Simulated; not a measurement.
# SeY, PBEsol with spin-orbit coupling: a self-consistent calculation at fixed positions

Program: an electronic-structure code (development build), plane waves with its own PAW datasets. The cell matches entry 1538958 of the Crystallography Open Database, at 1.020 times its volume per atom.

## Input

Lengths are in Å, energies in eV and positions fractional. Keys for the starting density, mixing and convergence are left out.

```yaml
crystal:
  lattice:
    - [0.0, 2.87030551, 2.87030551]
    - [2.87030551, 0.0, 2.87030551]
    - [2.87030551, 2.87030551, 0.0]
  atoms:
    - { symbol: Se, position: [0.0, 0.0, 0.0] }
    - { symbol: "Y", position: [0.5, 0.5, 0.5] }
kpoints:
  mp_grid: { grid: [5, 5, 5], shift: [0.0, 0.0, 0.0] }
magnetization:
  noncollinear: true
  spin_orbit: true
scf:
  occupations: { method: fermi_dirac }
hamiltonian:
  pseudopotentials: { kind: paw_fr }
  xc: pbesol
basis:
  ecutwfc: 420
```

## Result

- Free energy: -9223.8943 eV per cell, -4611.9472 eV per atom (its zero depends on the PAW datasets)
- Energy extrapolated to zero smearing: -9223.8757 eV per cell
- Valence electrons: 27
- k-points at the start of the run: 10
- Spin: spinor wavefunctions, with every site's spin moment under 0.01 μB

Electrons near each atom are the smooth valence density's integral over a sphere (radii in Å: Se 1.40, Y 1.40). The spheres may overlap, only waves up to 11 Å⁻¹ are summed, and the values aren't ionic charges.

| Atom | Electrons |
|---|---|
| Se 1 | 15.23 |
| Y 2 | 8.89 |

Long-wave Fourier components of the smooth valence density, as its integral over the cell times exp(-iG·r), in electrons:

| h k l | d, Å | Re | Im |
|---|---|---|---|
| 0 0 1 | 3.314 | 5.76 | 0.00 |
| 0 1 0 | 3.314 | 5.76 | 0.00 |
| 1 0 0 | 3.314 | 5.76 | 0.00 |
| 1 1 1 | 3.314 | 5.76 | 0.00 |
| 0 1 1 | 2.870 | 15.5 | 0.00 |
| 1 0 1 | 2.870 | 15.5 | 0.00 |
| 1 1 0 | 2.870 | 15.5 | 0.00 |
| 0 1 -1 | 2.030 | 10.8 | 0.00 |
| 1 0 -1 | 2.030 | 10.8 | 0.00 |
| 1 1 2 | 2.030 | 10.8 | 0.00 |
| 1 2 1 | 2.030 | 10.8 | 0.00 |
| 1 -1 0 | 2.030 | 10.8 | 0.00 |
| 2 1 1 | 2.030 | 10.8 | 0.00 |
| 0 1 2 | 1.731 | 4.60 | 0.00 |

This state isn't known to be the ground state.
